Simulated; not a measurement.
# N4H8FeCl2, r2SCAN: a self-consistent calculation at fixed positions

Program: an electronic-structure code (development build), plane waves with its own PAW datasets. The cell is a known structure type with other elements put in, at an estimated volume. It was generated, and needn't be a real material.

## Input

Lengths are in Å, energies in eV and positions fractional. Keys for the starting density, mixing and convergence are left out.

```yaml
crystal:
  lattice:
    - [4.57929385, 4.0396635, 0.0]
    - [4.57929385, -4.0396635, 0.0]
    - [1.15637245, 0.0, -4.16975002]
  atoms:
    - { symbol: "N", position: [0.2477, 0.8489, 0.6113] }
    - { symbol: "N", position: [0.1511, 0.7523, 0.3887] }
    - { symbol: "N", position: [0.7523, 0.1511, 0.3887] }
    - { symbol: "N", position: [0.8489, 0.2477, 0.6113] }
    - { symbol: H, position: [0.33, 0.988, 0.48] }
    - { symbol: H, position: [0.012, 0.67, 0.52] }
    - { symbol: H, position: [0.67, 0.012, 0.52] }
    - { symbol: H, position: [0.988, 0.33, 0.48] }
    - { symbol: Fe, position: [0.0, 0.0, 0.0] }
    - { symbol: Cl, position: [0.283, 0.283, 0.0] }
    - { symbol: Cl, position: [0.717, 0.717, 0.0] }
    - { symbol: H, position: [0.367, 0.729, 0.703] }
    - { symbol: H, position: [0.271, 0.633, 0.297] }
    - { symbol: H, position: [0.633, 0.271, 0.297] }
    - { symbol: H, position: [0.729, 0.367, 0.703] }
kpoints:
  mp_grid: { grid: [3, 3, 4], shift: [0.0, 0.0, 0.5] }
magnetization:
  spin_polarized: false
scf:
  occupations: { method: fermi_dirac }
  lower_state_search: "off"
hamiltonian:
  pseudopotentials: { kind: paw }
  xc: r2scan
basis:
  ecutwfc: 500
```

## Result

- Free energy: -8323.7204 eV per cell, -554.9147 eV per atom (its zero depends on the PAW datasets)
- Energy extrapolated to zero smearing: -8323.7201 eV per cell
- Valence electrons: 58
- k-points at the start of the run: 12
- Spin: not polarised

Electrons near each atom are the smooth valence density's integral over a sphere (radii in Å: N 1.02, H 0.66, Fe 1.40, Cl 1.28). The spheres may overlap, only waves up to 11 Å⁻¹ are summed, and the values aren't ionic charges.

| Atom | Electrons |
|---|---|
| N 1 | 5.39 |
| N 2 | 5.39 |
| N 3 | 5.39 |
| N 4 | 5.39 |
| H 5 | 0.91 |
| H 6 | 0.91 |
| H 7 | 0.91 |
| H 8 | 0.91 |
| Fe 9 | 15.15 |
| Cl 10 | 6.20 |
| Cl 11 | 6.20 |
| H 12 | 0.91 |
| H 13 | 0.91 |
| H 14 | 0.91 |
| H 15 | 0.91 |

Long-wave Fourier components of the smooth valence density, as its integral over the cell times exp(-iG·r), in electrons:

| h k l | d, Å | Re | Im |
|---|---|---|---|
| 0 1 0 | 5.959 | 17.0 | 0.00 |
| 1 0 0 | 5.959 | 17.0 | 0.00 |
| 1 1 0 | 4.413 | 18.7 | 0.00 |
| 0 0 1 | 4.170 | 7.31 | 0.00 |
| 1 -1 0 | 4.040 | 6.54 | 0.00 |
| 0 1 1 | 3.749 | 7.44 | 0.00 |
| 1 0 1 | 3.749 | 7.44 | 0.00 |
| 1 1 1 | 3.539 | 2.15 | 0.00 |
| 1 0 -1 | 3.159 | 6.16 | 0.00 |
| 0 1 -1 | 3.159 | 6.16 | 0.00 |
| 0 2 0 | 2.980 | -4.59 | 0.00 |
| 2 0 0 | 2.980 | -4.59 | 0.00 |
| 1 -1 1 | 2.901 | 27.3 | 0.00 |
| 1 -1 -1 | 2.901 | 27.3 | 0.00 |

This state isn't known to be the ground state.
